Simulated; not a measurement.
# K4Ni8Hg2, PBEsol: a self-consistent calculation at fixed positions

Program: an electronic-structure code (development build), plane waves with its own PAW datasets. The cell is a known structure type with other elements put in, then strained and with its atoms displaced. It was generated, and needn't be a real material.

## Input

Lengths are in Å, energies in eV and positions fractional. Keys for the starting density, mixing and convergence are left out.

```yaml
crystal:
  lattice:
    - [9.120932, 0.005581, 0.009806]
    - [-2.235522, 6.079754, -0.030869]
    - [0.007341, -0.032366, 6.847716]
  atoms:
    - { symbol: K, position: [0.53911, 0.340967, 0.765139] }
    - { symbol: K, position: [0.478507, 0.668375, 0.255208] }
    - { symbol: Ni, position: [0.206127, 0.280992, 0.51186] }
    - { symbol: Ni, position: [0.768984, 0.734233, 0.02572] }
    - { symbol: Ni, position: [0.202535, 0.236519, 0.982911] }
    - { symbol: Ni, position: [0.794048, 0.763718, 0.513824] }
    - { symbol: Ni, position: [0.866322, 0.281096, 0.750673] }
    - { symbol: Ni, position: [0.140988, 0.728622, 0.247026] }
    - { symbol: K, position: [0.921493, 0.216891, 0.262087] }
    - { symbol: K, position: [0.082076, 0.77048, 0.777876] }
    - { symbol: Hg, position: [0.264902, 0.067926, 0.282382] }
    - { symbol: Hg, position: [0.73223, 0.920529, 0.763855] }
    - { symbol: Ni, position: [0.535346, 0.185943, 0.235543] }
    - { symbol: Ni, position: [0.460375, 0.825117, 0.751215] }
kpoints:
  mp_grid: { grid: [2, 3, 3], shift: [0.5, 0.0, 0.0] }
magnetization:
  spin_polarized: false
scf:
  occupations: { method: cold, width: 0.1914 }
  lower_state_search: "off"
hamiltonian:
  pseudopotentials: { kind: paw }
  xc: pbesol
basis:
  ecutwfc: 420
```

## Result

- Free energy: -79817.3405 eV per cell, -5701.2386 eV per atom (its zero depends on the PAW datasets)
- Energy extrapolated to zero smearing: -79817.5655 eV per cell
- Valence electrons: 220
- k-points at the start of the run: 9
- Spin: not polarised

Electrons near each atom are the smooth valence density's integral over a sphere (radii in Å: K 1.40, Ni 1.38, Hg 1.40). The spheres may overlap, only waves up to 11 Å⁻¹ are summed, and the values aren't ionic charges.

| Atom | Electrons |
|---|---|
| K 1 | 7.87 |
| K 2 | 7.87 |
| Ni 3 | 17.31 |
| Ni 4 | 17.35 |
| Ni 5 | 17.11 |
| Ni 6 | 17.48 |
| Ni 7 | 17.35 |
| Ni 8 | 17.60 |
| K 9 | 7.86 |
| K 10 | 7.87 |
| Hg 11 | 19.10 |
| Hg 12 | 19.14 |
| Ni 13 | 17.22 |
| Ni 14 | 17.20 |

Long-wave Fourier components of the smooth valence density, as its integral over the cell times exp(-iG·r), in electrons:

| h k l | d, Å | Re | Im |
|---|---|---|---|
| 1 0 0 | 8.562 | -0.14 | 0.36 |
| 0 0 1 | 6.848 | 1.02 | 2.07 |
| 0 1 0 | 6.081 | 33.0 | 1.39 |
| 1 -1 0 | 6.036 | 27.3 | 2.89 |
| 1 0 -1 | 5.351 | 39.3 | 3.61 |
| 1 0 1 | 5.345 | -45.7 | 6.06 |
| 0 1 -1 | 4.568 | 9.26 | 2.40 |
| 1 -1 1 | 4.547 | -47.6 | -3.22 |
| 0 1 1 | 4.526 | -8.98 | 0.82 |
| 1 -1 -1 | 4.509 | 45.8 | -3.60 |
| 1 1 0 | 4.307 | -46.3 | -3.44 |
| 2 0 0 | 4.281 | -43.2 | -6.10 |
| 2 -1 0 | 4.259 | -16.6 | 6.86 |
| 1 1 -1 | 3.658 | -8.45 | 1.39 |

This state isn't known to be the ground state.
